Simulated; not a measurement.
# ZrAg2F12, PBE: a self-consistent calculation at fixed positions

Program: an electronic-structure code (development build), plane waves with its own PAW datasets. The cell is a known structure type with other elements put in, then strained and with its atoms displaced. It was generated, and needn't be a real material.

## Input

Lengths are in Å, energies in eV and positions fractional. Keys for the starting density, mixing and convergence are left out.

```yaml
crystal:
  lattice:
    - [5.395868, 0.004329, 0.103974]
    - [2.364653, 4.674063, 0.104829]
    - [0.325574, 2.269574, 8.177427]
  atoms:
    - { symbol: Zr, position: [0.504193, 0.455932, 0.501459] }
    - { symbol: Ag, position: [0.753077, 0.997463, 0.234978] }
    - { symbol: Ag, position: [0.248255, 0.003712, 0.772422] }
    - { symbol: F, position: [0.354181, 0.232398, 0.228278] }
    - { symbol: F, position: [0.622244, 0.780412, 0.774518] }
    - { symbol: F, position: [0.771438, 0.235864, 0.37578] }
    - { symbol: F, position: [0.23273, 0.779788, 0.621919] }
    - { symbol: F, position: [0.693707, 0.763806, 0.135037] }
    - { symbol: F, position: [0.32287, 0.233402, 0.872179] }
    - { symbol: F, position: [0.793998, 0.225238, 0.060224] }
    - { symbol: F, position: [0.200679, 0.755592, 0.943249] }
    - { symbol: F, position: [0.681284, 0.777705, 0.436855] }
    - { symbol: F, position: [0.298294, 0.235666, 0.571906] }
    - { symbol: F, position: [0.126529, 0.81582, 0.277668] }
    - { symbol: F, position: [0.902093, 0.198397, 0.709544] }
kpoints:
  mp_grid: { grid: [4, 4, 3], shift: [0.0, 0.0, 0.0] }
magnetization:
  spin_polarized: false
scf:
  occupations: { method: fermi_dirac }
  lower_state_search: "off"
hamiltonian:
  pseudopotentials: { kind: paw }
  xc: pbe
basis:
  ecutwfc: 420
```

## Result

- Free energy: -29049.8927 eV per cell, -1936.6595 eV per atom (its zero depends on the PAW datasets)
- Energy extrapolated to zero smearing: -29049.7501 eV per cell
- Valence electrons: 134
- k-points at the start of the run: 26
- Spin: not polarised

Electrons near each atom are the smooth valence density's integral over a sphere (radii in Å: Zr 1.40, Ag 1.40, F 0.96). The spheres may overlap, only waves up to 11 Å⁻¹ are summed, and the values aren't ionic charges.

| Atom | Electrons |
|---|---|
| Zr 1 | 10.15 |
| Ag 2 | 19.91 |
| Ag 3 | 20.25 |
| F 4 | 6.63 |
| F 5 | 6.69 |
| F 6 | 6.80 |
| F 7 | 6.74 |
| F 8 | 6.69 |
| F 9 | 6.67 |
| F 10 | 6.75 |
| F 11 | 6.71 |
| F 12 | 6.74 |
| F 13 | 6.84 |
| F 14 | 6.75 |
| F 15 | 6.85 |

Long-wave Fourier components of the smooth valence density, as its integral over the cell times exp(-iG·r), in electrons:

| h k l | d, Å | Re | Im |
|---|---|---|---|
| 0 0 1 | 8.140 | -7.02 | -0.25 |
| 1 0 0 | 4.798 | -11.0 | -1.38 |
| 0 1 1 | 4.497 | 10.5 | 2.30 |
| 0 1 0 | 4.486 | 34.8 | -2.50 |
| 1 1 0 | 4.434 | 8.40 | 0.56 |
| 1 0 -1 | 4.283 | -31.0 | -0.36 |
| 1 1 1 | 4.278 | 31.3 | -1.04 |
| 0 0 2 | 4.070 | -27.2 | -0.09 |
| 1 0 1 | 3.999 | 44.7 | -1.27 |
| 1 1 -1 | 3.598 | -39.6 | 1.11 |
| 0 1 2 | 3.549 | -37.6 | -0.70 |
| 0 1 -1 | 3.533 | 7.47 | 2.35 |
| 1 1 2 | 3.359 | 11.0 | 2.64 |
| 1 0 -2 | 3.232 | -12.0 | 2.73 |

This state isn't known to be the ground state.
